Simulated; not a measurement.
# In2Yb4, a composed functional: a self-consistent calculation at fixed positions

Program: an electronic-structure code (development build), plane waves with its own PAW datasets. The cell is a known structure type with other elements put in, at an estimated volume. It was generated, and needn't be a real material.

## Input

Lengths are in Å, energies in eV and positions fractional. Keys for the starting density, mixing and convergence are left out.

```yaml
crystal:
  lattice:
    - [5.13581244, 0.0, 0.0]
    - [-2.56790671, 4.44774755, 0.0]
    - [0.0, 0.0, 6.42934782]
  atoms:
    - { symbol: In, position: [0.3333, 0.6667, 0.25] }
    - { symbol: In, position: [0.6666, 0.3333, 0.75] }
    - { symbol: Yb, position: [0.3333, 0.6667, 0.75] }
    - { symbol: Yb, position: [0.6666, 0.3333, 0.25] }
    - { symbol: Yb, position: [0.0, 0.0, 0.0] }
    - { symbol: Yb, position: [0.0, 0.0, 0.5] }
kpoints:
  mp_grid: { grid: [4, 4, 3], shift: [0.0, 0.0, 0.5] }
magnetization:
  spin_polarized: false
scf:
  occupations: { method: fermi_dirac }
  lower_state_search: "off"
hamiltonian:
  pseudopotentials: { kind: paw }
  xc:
    exchange: { pbe: { weight: 1.0, kappa: 0.524, mu: 0.1314 } }
    correlation: lyp
basis:
  ecutwfc: 420
```

## Result

- Free energy: -65668.8470 eV per cell, -10944.8078 eV per atom (its zero depends on the PAW datasets)
- Energy extrapolated to zero smearing: -65668.6199 eV per cell
- Valence electrons: 122
- k-points at the start of the run: 14
- Spin: not polarised

Electrons near each atom are the smooth valence density's integral over a sphere (radii in Å: In 1.40, Yb 1.40). The spheres may overlap, only waves up to 11 Å⁻¹ are summed, and the values aren't ionic charges.

| Atom | Electrons |
|---|---|
| In 1 | 11.72 |
| In 2 | 11.72 |
| Yb 3 | 22.18 |
| Yb 4 | 22.18 |
| Yb 5 | 22.14 |
| Yb 6 | 22.14 |

Long-wave Fourier components of the smooth valence density, as its integral over the cell times exp(-iG·r), in electrons:

| h k l | d, Å | Re | Im |
|---|---|---|---|
| 0 1 0 | 4.448 | 9.72 | 0.00 |
| 1 0 0 | 4.448 | 9.71 | -0.01 |
| 1 -1 0 | 4.448 | 9.71 | -0.01 |
| 0 1 1 | 3.658 | -16.1 | 0.00 |
| 0 1 -1 | 3.658 | 16.1 | 0.00 |
| 1 0 1 | 3.658 | 16.1 | 0.01 |
| 1 0 -1 | 3.658 | -16.1 | -0.01 |
| 1 -1 1 | 3.658 | -16.1 | -0.01 |
| 1 -1 -1 | 3.658 | 16.1 | 0.01 |
| 0 0 2 | 3.215 | -16.2 | 0.00 |
| 0 1 2 | 2.605 | 51.4 | 0.00 |
| 0 1 -2 | 2.605 | 51.4 | 0.00 |
| 1 0 2 | 2.605 | 51.4 | 0.01 |
| 1 0 -2 | 2.605 | 51.4 | 0.01 |

This state isn't known to be the ground state.
